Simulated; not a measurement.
# TiCs2Cl6, PBE: a self-consistent calculation at fixed positions

Program: an electronic-structure code (development build), plane waves with its own PAW datasets. The cell is strained, with displaced atoms. It was generated, and needn't be a real material.

## Input

Lengths are in Å, energies in eV and positions fractional. Keys for the starting density, mixing and convergence are left out.

```yaml
crystal:
  lattice:
    - [0.117042, 5.149182, 5.164113]
    - [5.086913, 0.028411, 5.252743]
    - [4.968887, 5.119787, 0.146437]
  atoms:
    - { symbol: Ti, position: [0.048738, 0.970421, 0.002384] }
    - { symbol: Cs, position: [0.27352, 0.242025, 0.292273] }
    - { symbol: Cs, position: [0.792218, 0.748656, 0.701517] }
    - { symbol: Cl, position: [0.762658, 0.241631, 0.221245] }
    - { symbol: Cl, position: [0.170914, 0.792941, 0.258377] }
    - { symbol: Cl, position: [0.221182, 0.746287, 0.810437] }
    - { symbol: Cl, position: [0.813629, 0.259401, 0.734505] }
    - { symbol: Cl, position: [0.221814, 0.233128, 0.799499] }
    - { symbol: Cl, position: [0.75261, 0.759195, 0.2394] }
kpoints:
  mp_grid: { grid: [3, 3, 3], shift: [0.5, 0.0, 0.5] }
magnetization:
  spin_polarized: false
scf:
  occupations: { method: fermi_dirac }
  lower_state_search: "off"
hamiltonian:
  pseudopotentials: { kind: paw }
  xc: pbe
basis:
  ecutwfc: 420
```

## Result

- Free energy: -20332.6784 eV per cell, -2259.1865 eV per atom (its zero depends on the PAW datasets)
- Energy extrapolated to zero smearing: -20332.6783 eV per cell
- Valence electrons: 72
- k-points at the start of the run: 14
- Spin: not polarised

Electrons near each atom are the smooth valence density's integral over a sphere (radii in Å: Ti 1.40, Cs 1.40, Cl 1.28). The spheres may overlap, only waves up to 11 Å⁻¹ are summed, and the values aren't ionic charges.

| Atom | Electrons |
|---|---|
| Ti 1 | 11.59 |
| Cs 2 | 6.71 |
| Cs 3 | 6.72 |
| Cl 4 | 6.23 |
| Cl 5 | 6.45 |
| Cl 6 | 6.32 |
| Cl 7 | 6.22 |
| Cl 8 | 6.26 |
| Cl 9 | 6.19 |

Long-wave Fourier components of the smooth valence density, as the integral over the cell of the density times exp(-iG·r), in electrons:

| h k l | d, Å | Re | Im |
|---|---|---|---|
| 1 1 1 | 5.970 | 17.7 | -1.94 |
| 0 1 0 | 5.927 | 12.6 | 1.43 |
| 1 0 0 | 5.787 | 18.0 | -2.33 |
| 0 0 1 | 5.744 | 10.9 | -0.88 |
| 1 1 0 | 5.131 | 8.44 | -0.52 |
| 1 0 1 | 5.120 | 9.66 | -2.62 |
| 0 1 1 | 4.965 | 9.39 | -0.82 |
| 1 2 1 | 3.654 | 7.17 | -3.16 |
| 2 1 1 | 3.645 | 8.47 | -6.36 |
| 0 1 -1 | 3.604 | 7.14 | 3.29 |
| 1 -1 0 | 3.566 | 7.86 | -6.91 |
| 1 1 2 | 3.563 | 7.22 | -1.96 |
| 1 0 -1 | 3.488 | 6.48 | -6.62 |
| 2 2 1 | 3.135 | 9.74 | -2.64 |

This state isn't known to be the ground state.
